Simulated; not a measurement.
# Na4Fe4F12As, a composed functional: a self-consistent calculation at fixed positions

Program: an electronic-structure code (development build), plane waves with its own PAW datasets. The cell is a crystal's, with a point defect. It was generated, and needn't be a real material.

## Input

Lengths are in Å, energies in eV and positions fractional. Keys for the starting density, mixing and convergence are left out.

```yaml
crystal:
  lattice:
    - [6.402474, -0.026626, -0.06372]
    - [1.622275, -5.203186, -0.041923]
    - [0.075735, -0.037983, -7.55057]
  atoms:
    - { symbol: Na, position: [0.377352, 0.511466, 0.748697] }
    - { symbol: Na, position: [0.867671, 0.508302, 0.748357] }
    - { symbol: Na, position: [0.12165, 0.495677, 0.248271] }
    - { symbol: Na, position: [0.627114, 0.490147, 0.25393] }
    - { symbol: Fe, position: [0.999862, 0.993472, 0.997232], spin: 4.0 }
    - { symbol: Fe, position: [0.500122, 0.999825, 0.996108], spin: -4.0 }
    - { symbol: Fe, position: [0.998523, 0.013341, 0.503111], spin: 4.0 }
    - { symbol: Fe, position: [0.499981, 0.002736, 0.503424], spin: -4.0 }
    - { symbol: F, position: [0.041806, 0.831803, 0.749314] }
    - { symbol: F, position: [0.530156, 0.840979, 0.752884] }
    - { symbol: F, position: [0.45773, 0.173588, 0.249476] }
    - { symbol: F, position: [0.957786, 0.174439, 0.246783] }
    - { symbol: F, position: [0.316539, 0.74129, 0.054139] }
    - { symbol: F, position: [0.810211, 0.742667, 0.052505] }
    - { symbol: F, position: [0.188839, 0.252544, 0.5581] }
    - { symbol: F, position: [0.685176, 0.261043, 0.558605] }
    - { symbol: F, position: [0.18993, 0.255297, 0.944055] }
    - { symbol: F, position: [0.690644, 0.247472, 0.942751] }
    - { symbol: F, position: [0.317325, 0.73762, 0.444646] }
    - { symbol: F, position: [0.817411, 0.746453, 0.440673] }
    - { symbol: As, position: [0.68667, 0.931102, 0.25471] }
kpoints:
  mp_grid: { grid: [3, 4, 3], shift: [0.0, 0.5, 0.5] }
magnetization:
  spin_polarized: true
scf:
  occupations: { method: fermi_dirac }
hamiltonian:
  pseudopotentials: { kind: paw }
  xc: { exchange: r2scan, correlation: pbesol }
basis:
  ecutwfc: 500
```

## Result

- Free energy: -38534.6278 eV per cell, -1834.9823 eV per atom (its zero depends on the PAW datasets)
- Energy extrapolated to zero smearing: -38534.5883 eV per cell
- Valence electrons: 199
- k-points at the start of the run: 18
- Spin: collinear
- Total spin moment of the cell: about 0.8 μB

Electrons near each atom are the smooth valence density's integral over a sphere (radii in Å: Na 1.40, Fe 1.40, F 0.96, As 1.40). The spheres may overlap, only waves up to 11 Å⁻¹ are summed, and the values aren't ionic charges. The spin moments are the program's own, from other spheres that don't overlap.

| Atom | Electrons | Spin moment, μB |
|---|---|---|
| Na 1 | 8.27 | 0.00 |
| Na 2 | 8.25 | 0.00 |
| Na 3 | 8.29 | 0.00 |
| Na 4 | 8.43 | -0.01 |
| Fe 5 | 15.28 | 3.39 |
| Fe 6 | 15.66 | -3.08 |
| Fe 7 | 15.26 | 3.39 |
| Fe 8 | 15.69 | -3.02 |
| F 9 | 6.78 | 0.07 |
| F 10 | 6.79 | -0.06 |
| F 11 | 6.98 | -0.02 |
| F 12 | 6.80 | 0.04 |
| F 13 | 6.75 | 0.00 |
| F 14 | 6.85 | 0.01 |
| F 15 | 6.76 | 0.00 |
| F 16 | 6.76 | 0.01 |
| F 17 | 6.75 | 0.00 |
| F 18 | 6.77 | 0.01 |
| F 19 | 6.75 | 0.00 |
| F 20 | 6.88 | 0.01 |
| As 21 | 16.29 | 0.00 |

Long-wave Fourier components of the smooth valence density, as its integral over the cell times exp(-iG·r), in electrons:

| h k l | d, Å | Re | Im |
|---|---|---|---|
| 0 0 1 | 7.549 | -0.23 | -12.2 |
| 1 0 0 | 6.104 | -5.97 | 12.4 |
| 0 1 0 | 5.196 | 46.7 | 4.43 |
| 1 0 1 | 4.784 | 12.2 | 3.73 |
| 1 1 0 | 4.721 | -8.60 | 7.61 |
| 1 0 -1 | 4.710 | -11.6 | -4.41 |
| 0 1 1 | 4.300 | -0.41 | -7.27 |
| 0 1 -1 | 4.261 | 1.32 | 10.7 |
| 1 1 1 | 4.042 | 7.94 | 10.0 |
| 1 1 -1 | 3.965 | -8.62 | -7.92 |
| 0 0 2 | 3.775 | 22.6 | 0.77 |
| 1 -1 0 | 3.473 | -0.59 | 11.6 |
| 1 0 2 | 3.234 | 2.71 | -10.7 |
| 1 0 -2 | 3.188 | 5.04 | -8.94 |

This state isn't known to be the ground state.
